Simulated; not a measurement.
# HfF3Nd, PBE: a self-consistent calculation at fixed positions

Program: an electronic-structure code (development build), plane waves with its own PAW datasets. The cell is a slab in vacuum. It was generated, and needn't be a real material.

## Input

Lengths are in Å, energies in eV and positions fractional. Keys for the starting density, mixing and convergence are left out.

```yaml
crystal:
  lattice:
    - [6.054341, 0.0, 0.0]
    - [0.009189, -4.257875, 0.0]
    - [0.0, 0.0, 11.737959]
  atoms:
    - { symbol: Hf, position: [0.613899, 0.5268, 0.067247] }
    - { symbol: F, position: [0.382621, 0.496363, 0.190745] }
    - { symbol: F, position: [0.874147, 0.456104, 0.181525] }
    - { symbol: F, position: [0.623364, 0.001354, 0.063134] }
    - { symbol: Nd, position: [0.101818, 0.992221, 0.053291] }
kpoints:
  mp_grid: { grid: [3, 4, 1], shift: [0.5, 0.5, 0.0] }
magnetization:
  spin_polarized: false
scf:
  occupations: { method: fermi_dirac }
  lower_state_search: "off"
hamiltonian:
  pseudopotentials: { kind: paw }
  xc: pbe
basis:
  ecutwfc: 420
```

## Result

- Free energy: -25477.5199 eV per cell, -5095.5040 eV per atom (its zero depends on the PAW datasets)
- Energy extrapolated to zero smearing: -25477.1367 eV per cell
- Valence electrons: 61
- k-points at the start of the run: 6
- Spin: not polarised

Electrons near each atom are the smooth valence density's integral over a sphere (radii in Å: Hf 1.40, F 0.96, Nd 1.40). The spheres may overlap, only waves up to 11 Å⁻¹ are summed, and the values aren't ionic charges.

| Atom | Electrons |
|---|---|
| Hf 1 | 23.99 |
| F 2 | 6.69 |
| F 3 | 6.68 |
| F 4 | 6.74 |
| Nd 5 | 11.44 |

Long-wave Fourier components of the smooth valence density, as its integral over the cell times exp(-iG·r), in electrons:

| h k l | d, Å | Re | Im |
|---|---|---|---|
| 0 0 1 | 11.738 | 46.9 | -29.9 |
| 1 0 0 | 6.054 | -13.3 | 13.3 |
| 0 0 2 | 5.869 | 19.3 | -37.8 |
| 1 0 1 | 5.381 | -5.63 | 18.0 |
| 1 0 -1 | 5.381 | -17.2 | 5.67 |
| 0 1 0 | 4.258 | -17.8 | 1.95 |
| 1 0 2 | 4.214 | 3.24 | 17.7 |
| 1 0 -2 | 4.214 | -17.3 | -2.10 |
| 0 1 1 | 4.003 | -9.44 | 16.7 |
| 0 1 -1 | 4.003 | -9.14 | -11.4 |
| 0 0 3 | 3.913 | 1.88 | -27.5 |
| 1 1 0 | 3.486 | 15.6 | -15.7 |
| 1 -1 0 | 3.479 | 17.1 | -9.62 |
| 0 1 2 | 3.446 | 6.92 | 16.5 |

This state isn't known to be the ground state.
